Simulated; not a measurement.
# Fe2YGa2, r2SCAN with spin-orbit coupling: a self-consistent calculation at fixed positions

Program: an electronic-structure code (development build), plane waves with its own PAW datasets. The cell is a known structure type with other elements put in, then strained and with its atoms displaced. It was generated, and needn't be a real material.

## Input

Lengths are in Å, energies in eV and positions fractional. Keys for the starting density, mixing and convergence are left out.

```yaml
crystal:
  lattice:
    - [0.073728, 3.858735, 0.004003]
    - [3.906446, 0.073728, -0.035465]
    - [2.037158, 1.960919, -5.139171]
  atoms:
    - { symbol: Fe, position: [0.774947, 0.243344, 0.496128], spin: 4, spin_axis: [0.3473, 0.3343, -0.87614] }
    - { symbol: Fe, position: [0.235831, 0.722251, 0.492663], spin: 4, spin_axis: [0.3473, 0.3343, -0.87614] }
    - { symbol: "Y", position: [0.022893, 0.997664, 0.003097] }
    - { symbol: Ga, position: [0.390392, 0.39322, 0.27033] }
    - { symbol: Ga, position: [0.621806, 0.591998, 0.757924] }
kpoints:
  mp_grid: { grid: [5, 5, 4], shift: [0.0, 0.5, 0.0] }
magnetization:
  noncollinear: true
  spin_orbit: true
scf:
  occupations: { method: cold, width: 0.0617 }
hamiltonian:
  pseudopotentials: { kind: paw_fr }
  xc: r2scan
basis:
  ecutwfc: 500
```

## Result

- Free energy: -20400.2877 eV per cell, -4080.0575 eV per atom (its zero depends on the PAW datasets)
- Energy extrapolated to zero smearing: -20400.2877 eV per cell
- Valence electrons: 69
- k-points at the start of the run: 100
- Spin: spinor wavefunctions
- Total spin moment of the cell: about (1.3, 1.3, -3.4) μB

Electrons near each atom are the smooth valence density's integral over a sphere (radii in Å: Fe 1.40, Y 1.40, Ga 1.40). The spheres may overlap, only waves up to 11 Å⁻¹ are summed, and the values aren't ionic charges. The spin moments are the program's own, under a smooth weight round each atom that overlaps its neighbours', so an atom can show some of a neighbour's spin and they needn't add up to the total.

| Atom | Electrons | Spin moment (x, y, z), μB |
|---|---|---|
| Fe 1 | 15.99 | 0.75, 0.72, -1.89 |
| Fe 2 | 16.08 | 0.73, 0.70, -1.84 |
| Y 3 | 8.92 | -0.04, -0.04, 0.09 |
| Ga 4 | 12.94 | 0.00, 0.00, 0.00 |
| Ga 5 | 12.63 | -0.02, -0.02, 0.04 |

Long-wave Fourier components of the smooth valence density, as its integral over the cell times exp(-iG·r), in electrons:

| h k l | d, Å | Re | Im |
|---|---|---|---|
| 0 0 1 | 5.123 | -20.9 | -1.08 |
| 0 1 1 | 3.670 | -2.72 | 0.71 |
| 0 1 0 | 3.626 | -11.6 | -0.84 |
| 1 0 0 | 3.612 | -5.58 | -0.46 |
| 1 0 1 | 3.606 | -9.73 | 0.57 |
| 1 1 1 | 2.797 | 0.23 | -4.46 |
| 1 -1 0 | 2.693 | 0.30 | 0.87 |
| 0 1 2 | 2.594 | 16.7 | -2.33 |
| 0 0 2 | 2.561 | 8.42 | 4.24 |
| 1 0 -1 | 2.560 | 13.4 | 0.21 |
| 1 0 2 | 2.554 | 20.0 | -3.50 |
| 0 1 -1 | 2.547 | 15.5 | 1.58 |
| 1 1 2 | 2.467 | 18.7 | 2.99 |
| 1 1 0 | 2.443 | 27.0 | 0.99 |

This state isn't known to be the ground state.
